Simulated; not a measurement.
# Mn4Br12Rb4, r2SCAN: a self-consistent calculation at fixed positions

Program: an electronic-structure code (development build), plane waves with its own PAW datasets. The cell is strained, with displaced atoms. It was generated, and needn't be a real material.

## Input

Lengths are in Å, energies in eV and positions fractional. Keys for the starting density, mixing and convergence are left out.

```yaml
crystal:
  lattice:
    - [3.733326, 6.453063, 0.018834]
    - [-3.766535, 6.490504, 6.281835]
    - [3.783572, -6.463807, 6.264451]
  atoms:
    - { symbol: Mn, position: [0.011361, 0.990473, 0.010074] }
    - { symbol: Mn, position: [0.012792, 0.495686, 0.507916] }
    - { symbol: Mn, position: [0.996659, 0.252347, 0.246085] }
    - { symbol: Mn, position: [0.006227, 0.757452, 0.759048] }
    - { symbol: Br, position: [0.162219, 0.20387, 0.049128] }
    - { symbol: Br, position: [0.154857, 0.708672, 0.532641] }
    - { symbol: Br, position: [0.842585, 0.525536, 0.208359] }
    - { symbol: Br, position: [0.847048, 0.036084, 0.719044] }
    - { symbol: Br, position: [0.670569, 0.204893, 0.048922] }
    - { symbol: Br, position: [0.671645, 0.698724, 0.544508] }
    - { symbol: Br, position: [0.839166, 0.287806, 0.453212] }
    - { symbol: Br, position: [0.816419, 0.794253, 0.949974] }
    - { symbol: Br, position: [0.184864, 0.950481, 0.296391] }
    - { symbol: Br, position: [0.163327, 0.464479, 0.780452] }
    - { symbol: Br, position: [0.343915, 0.291879, 0.464742] }
    - { symbol: Br, position: [0.331316, 0.794941, 0.95206] }
    - { symbol: Rb, position: [0.322818, 0.555432, 0.206246] }
    - { symbol: Rb, position: [0.339953, 0.041915, 0.70925] }
    - { symbol: Rb, position: [0.655827, 0.956957, 0.286317] }
    - { symbol: Rb, position: [0.667592, 0.465483, 0.787356] }
kpoints:
  mp_grid: { grid: [3, 2, 2], shift: [0.5, 0.0, 0.5] }
magnetization:
  spin_polarized: false
scf:
  occupations: { method: gaussian, width: 0.0266 }
  lower_state_search: "off"
hamiltonian:
  pseudopotentials: { kind: paw }
  xc: r2scan
basis:
  ecutwfc: 500
```

## Result

- Free energy: -62259.7869 eV per cell, -3112.9893 eV per atom (its zero depends on the PAW datasets)
- Energy extrapolated to zero smearing: -62259.7869 eV per cell
- Valence electrons: 180
- k-points at the start of the run: 6
- Spin: not polarised

Electrons near each atom are the smooth valence density's integral over a sphere (radii in Å: Mn 1.40, Br 1.40, Rb 1.40). The spheres may overlap, only waves up to 11 Å⁻¹ are summed, and the values aren't ionic charges.

| Atom | Electrons |
|---|---|
| Mn 1 | 14.05 |
| Mn 2 | 14.09 |
| Mn 3 | 14.11 |
| Mn 4 | 14.07 |
| Br 5 | 6.12 |
| Br 6 | 6.10 |
| Br 7 | 6.12 |
| Br 8 | 6.11 |
| Br 9 | 6.10 |
| Br 10 | 6.10 |
| Br 11 | 6.11 |
| Br 12 | 6.10 |
| Br 13 | 6.10 |
| Br 14 | 6.13 |
| Br 15 | 6.09 |
| Br 16 | 6.12 |
| Rb 17 | 7.43 |
| Rb 18 | 7.43 |
| Rb 19 | 7.43 |
| Rb 20 | 7.43 |

Long-wave Fourier components of the smooth valence density, as its integral over the cell times exp(-iG·r), in electrons:

| h k l | d, Å | Re | Im |
|---|---|---|---|
| 0 0 1 | 9.036 | 0.70 | -0.14 |
| 0 1 0 | 9.034 | 0.63 | 1.51 |
| 0 1 -1 | 6.511 | 54.1 | 2.73 |
| 1 0 0 | 6.475 | 51.6 | -2.47 |
| 1 1 -1 | 6.465 | 52.5 | -0.04 |
| 1 1 0 | 6.423 | 0.63 | -0.86 |
| 1 0 -1 | 6.395 | 1.01 | 1.06 |
| 0 1 1 | 6.273 | 0.64 | 0.86 |
| 1 0 1 | 4.576 | 0.72 | 0.91 |
| 1 2 -1 | 4.569 | -0.14 | -0.41 |
| 1 -1 0 | 4.566 | -2.64 | -0.47 |
| 1 1 -2 | 4.559 | 0.87 | 0.38 |
| 0 0 2 | 4.518 | -6.00 | -2.27 |
| 0 2 0 | 4.517 | 5.07 | 2.92 |

This state isn't known to be the ground state.
